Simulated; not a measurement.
# CsCdN3O6, PBE: a self-consistent calculation at fixed positions

Program: an electronic-structure code (development build), plane waves with its own PAW datasets. The cell is a slab in vacuum. It was generated, and needn't be a real material.

## Input

Lengths are in Å, energies in eV and positions fractional. Keys for the starting density, mixing and convergence are left out.

```yaml
crystal:
  lattice:
    - [5.62264, 0.0, 0.0]
    - [-0.073972, -5.597354, 0.0]
    - [0.0, 0.0, 19.695415]
  atoms:
    - { symbol: Cs, position: [0.013028, 0.992194, 0.60489539] }
    - { symbol: Cd, position: [0.505852, 0.496213, 0.46543484] }
    - { symbol: "N", position: [0.005339, 0.496293, 0.46664641] }
    - { symbol: "N", position: [0.507971, 0.489467, 0.60377292] }
    - { symbol: "N", position: [0.507297, 0.994357, 0.46545483] }
    - { symbol: O, position: [0.004368, 0.49943, 0.39510461] }
    - { symbol: O, position: [0.006221, 0.496743, 0.53878193] }
    - { symbol: O, position: [0.514103, 0.229023, 0.60358057] }
    - { symbol: O, position: [0.513307, 0.750751, 0.60478881] }
    - { symbol: O, position: [0.239258, 0.991304, 0.46625505] }
    - { symbol: O, position: [0.76639, 0.994986, 0.4684009] }
kpoints:
  mp_grid: { grid: [3, 3, 1], shift: [0.5, 0.5, 0.0] }
magnetization:
  spin_polarized: false
scf:
  occupations: { method: fermi_dirac }
hamiltonian:
  pseudopotentials: { kind: paw }
  xc: pbe
basis:
  ecutwfc: 420
```

## Result

- Free energy: -18457.6234 eV per cell, -1677.9658 eV per atom (its zero depends on the PAW datasets)
- Energy extrapolated to zero smearing: -18457.3150 eV per cell
- Valence electrons: 80
- k-points at the start of the run: 5
- Spin: not polarised

Electrons near each atom are the smooth valence density's integral over a sphere (radii in Å: Cs 1.40, Cd 1.40, N 1.02, O 0.95). The spheres may overlap, only waves up to 11 Å⁻¹ are summed, and the values aren't ionic charges.

| Atom | Electrons |
|---|---|
| Cs 1 | 6.69 |
| Cd 2 | 18.47 |
| N 3 | 4.99 |
| N 4 | 4.85 |
| N 5 | 4.77 |
| O 6 | 5.49 |
| O 7 | 5.53 |
| O 8 | 5.48 |
| O 9 | 5.48 |
| O 10 | 5.41 |
| O 11 | 5.47 |

Long-wave Fourier components of the smooth valence density, as its integral over the cell times exp(-iG·r), in electrons:

| h k l | d, Å | Re | Im |
|---|---|---|---|
| 0 0 1 | 19.695 | -71.4 | 4.52 |
| 0 0 2 | 9.848 | 49.6 | -4.03 |
| 0 0 3 | 6.565 | -23.9 | -3.22 |
| 1 0 0 | 5.622 | -14.6 | 0.94 |
| 0 1 0 | 5.597 | -14.6 | 0.05 |
| 1 0 1 | 5.406 | 13.2 | -4.88 |
| 1 0 -1 | 5.406 | 14.0 | 3.20 |
| 0 1 1 | 5.384 | 13.6 | 5.05 |
| 0 1 -1 | 5.384 | 13.7 | -5.07 |
| 0 0 4 | 4.924 | 3.99 | 14.8 |
| 1 0 2 | 4.883 | -10.2 | 5.31 |
| 1 0 -2 | 4.883 | -11.3 | -4.15 |
| 0 1 2 | 4.866 | -11.0 | -7.66 |
| 0 1 -2 | 4.866 | -11.0 | 7.51 |

This state isn't known to be the ground state.
